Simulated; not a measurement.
# Bi4La2Au2Tb2Ru2As2O2, r2SCAN: a self-consistent calculation at fixed positions

Program: an electronic-structure code (development build), plane waves with its own PAW datasets. The cell is a stack of two films. It was generated, and needn't be a real material.

## Input

Lengths are in Å, energies in eV and positions fractional. Keys for the starting density, mixing and convergence are left out.

```yaml
crystal:
  lattice:
    - [4.35642, -0.027365, 0.010251]
    - [0.027365, -4.347465, -0.068466]
    - [0.045009, 0.300609, 19.319106]
  atoms:
    - { symbol: Bi, position: [0.198165, 0.79526, 0.268369] }
    - { symbol: Bi, position: [0.706251, 0.293924, 0.477768] }
    - { symbol: La, position: [0.670054, 0.303209, 0.236314] }
    - { symbol: La, position: [0.17863, 0.805911, 0.526562] }
    - { symbol: Bi, position: [0.169411, 0.291681, 0.077514] }
    - { symbol: Bi, position: [0.656629, 0.787102, 0.077418] }
    - { symbol: Au, position: [0.178533, 0.296852, 0.376774] }
    - { symbol: Au, position: [0.678709, 0.802387, 0.377906] }
    - { symbol: Tb, position: [0.125782, 0.353111, 0.941285] }
    - { symbol: Tb, position: [0.573644, 0.841751, 0.836629] }
    - { symbol: Ru, position: [0.139253, 0.847803, 0.714918] }
    - { symbol: Ru, position: [0.616739, 0.373028, 0.710921] }
    - { symbol: As, position: [0.11588, 0.38208, 0.777408] }
    - { symbol: As, position: [0.626437, 0.829999, 0.651081] }
    - { symbol: O, position: [0.08913, 0.826478, 0.893326] }
    - { symbol: O, position: [0.630471, 0.376474, 0.901117] }
kpoints:
  mp_grid: { grid: [4, 4, 1], shift: [0.0, 0.0, 0.5] }
magnetization:
  spin_polarized: false
scf:
  occupations: { method: cold, width: 0.0198 }
hamiltonian:
  pseudopotentials: { kind: paw }
  xc: r2scan
basis:
  ecutwfc: 500
```

## Result

- Free energy: -131062.6684 eV per cell, -8191.4168 eV per atom (its zero depends on the PAW datasets)
- Energy extrapolated to zero smearing: -131062.6683 eV per cell
- Valence electrons: 232
- k-points at the start of the run: 10
- Spin: not polarised

Electrons near each atom are the smooth valence density's integral over a sphere (radii in Å: Bi 1.40, La 1.40, Au 1.40, Tb 1.40, Ru 1.40, As 1.40, O 0.95). The spheres may overlap, only waves up to 11 Å⁻¹ are summed, and the values aren't ionic charges.

| Atom | Electrons |
|---|---|
| Bi 1 | 13.05 |
| Bi 2 | 13.07 |
| La 3 | 8.24 |
| La 4 | 8.20 |
| Bi 5 | 13.08 |
| Bi 6 | 12.89 |
| Au 7 | 17.85 |
| Au 8 | 17.85 |
| Tb 9 | 16.92 |
| Tb 10 | 16.70 |
| Ru 11 | 15.25 |
| Ru 12 | 15.22 |
| As 13 | 14.37 |
| As 14 | 14.42 |
| O 15 | 5.66 |
| O 16 | 5.66 |

Long-wave Fourier components of the smooth valence density, as its integral over the cell times exp(-iG·r), in electrons:

| h k l | d, Å | Re | Im |
|---|---|---|---|
| 0 0 1 | 19.312 | -3.48 | 21.8 |
| 0 0 2 | 9.656 | -20.9 | 31.9 |
| 0 0 3 | 6.437 | 20.2 | -34.5 |
| 0 0 4 | 4.828 | -8.64 | 8.69 |
| 1 0 0 | 4.356 | -3.15 | -3.81 |
| 0 1 0 | 4.346 | -6.56 | 5.11 |
| 0 1 -1 | 4.268 | -2.93 | -5.74 |
| 1 0 1 | 4.254 | 6.65 | -20.0 |
| 1 0 -1 | 4.245 | 11.9 | -10.0 |
| 0 1 1 | 4.211 | -17.0 | -11.6 |
| 0 1 -2 | 4.010 | -14.8 | -11.7 |
| 1 0 2 | 3.978 | 16.0 | 13.6 |
| 1 0 -2 | 3.963 | -1.99 | -3.30 |
| 0 1 2 | 3.917 | 5.52 | -25.9 |

This state isn't known to be the ground state.
